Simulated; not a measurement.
# HoCo3B2, r2SCAN: a self-consistent calculation at fixed positions

Program: an electronic-structure code (development build), plane waves with its own PAW datasets. The cell matches entry 1510619 of the Crystallography Open Database, at 0.986 times its volume per atom.

## Input

Lengths are in Å, energies in eV and positions fractional. Keys for the starting density, mixing and convergence are left out.

```yaml
crystal:
  lattice:
    - [4.994471, 0.0, 0.0]
    - [-2.497236, 4.325343, 0.0]
    - [0.0, 0.0, 3.008825]
  atoms:
    - { symbol: Ho, position: [0.0, 0.0, 0.0] }
    - { symbol: Co, position: [0.5, 0.0, 0.5] }
    - { symbol: Co, position: [0.5, 0.5, 0.5] }
    - { symbol: Co, position: [0.0, 0.5, 0.5] }
    - { symbol: B, position: [0.3333, 0.6667, 0.0] }
    - { symbol: B, position: [0.6666, 0.3333, 0.0] }
kpoints:
  mp_grid: { grid: [4, 4, 6], shift: [0.0, 0.0, 0.5] }
magnetization:
  spin_polarized: false
scf:
  occupations: { method: fermi_dirac }
  lower_state_search: standard
hamiltonian:
  pseudopotentials: { kind: paw }
  xc: r2scan
basis:
  ecutwfc: 500
```

## Result

- Free energy: -27037.7610 eV per cell, -4506.2935 eV per atom (its zero depends on the PAW datasets)
- Energy extrapolated to zero smearing: -27037.5430 eV per cell
- Valence electrons: 78
- k-points at the start of the run: 21
- Spin: not polarised

Electrons near each atom are the smooth valence density's integral over a sphere (radii in Å: Ho 1.40, Co 1.39, B 1.15). The spheres may overlap, only waves up to 11 Å⁻¹ are summed, and the values aren't ionic charges.

| Atom | Electrons |
|---|---|
| Ho 1 | 18.97 |
| Co 2 | 17.43 |
| Co 3 | 17.42 |
| Co 4 | 17.42 |
| B 5 | 3.03 |
| B 6 | 3.03 |

Long-wave Fourier components of the smooth valence density, as its integral over the cell times exp(-iG·r), in electrons:

| h k l | d, Å | Re | Im |
|---|---|---|---|
| 0 1 0 | 4.325 | -0.09 | 0.00 |
| 1 0 0 | 4.325 | -0.10 | 0.00 |
| 1 -1 0 | 4.325 | -0.10 | 0.00 |
| 0 0 1 | 3.009 | -21.7 | 0.00 |
| 1 -2 0 | 2.497 | 2.18 | 0.00 |
| 1 1 0 | 2.497 | 2.18 | 0.00 |
| 2 -1 0 | 2.497 | 2.19 | 0.00 |
| 0 1 1 | 2.470 | 21.9 | 0.00 |
| 0 1 -1 | 2.470 | 21.9 | 0.00 |
| 1 0 1 | 2.470 | 21.9 | 0.00 |
| 1 0 -1 | 2.470 | 21.9 | 0.00 |
| 1 -1 1 | 2.470 | 21.9 | 0.00 |
| 1 -1 -1 | 2.470 | 21.9 | 0.00 |
| 0 2 0 | 2.163 | 40.0 | 0.00 |

This state isn't known to be the ground state.
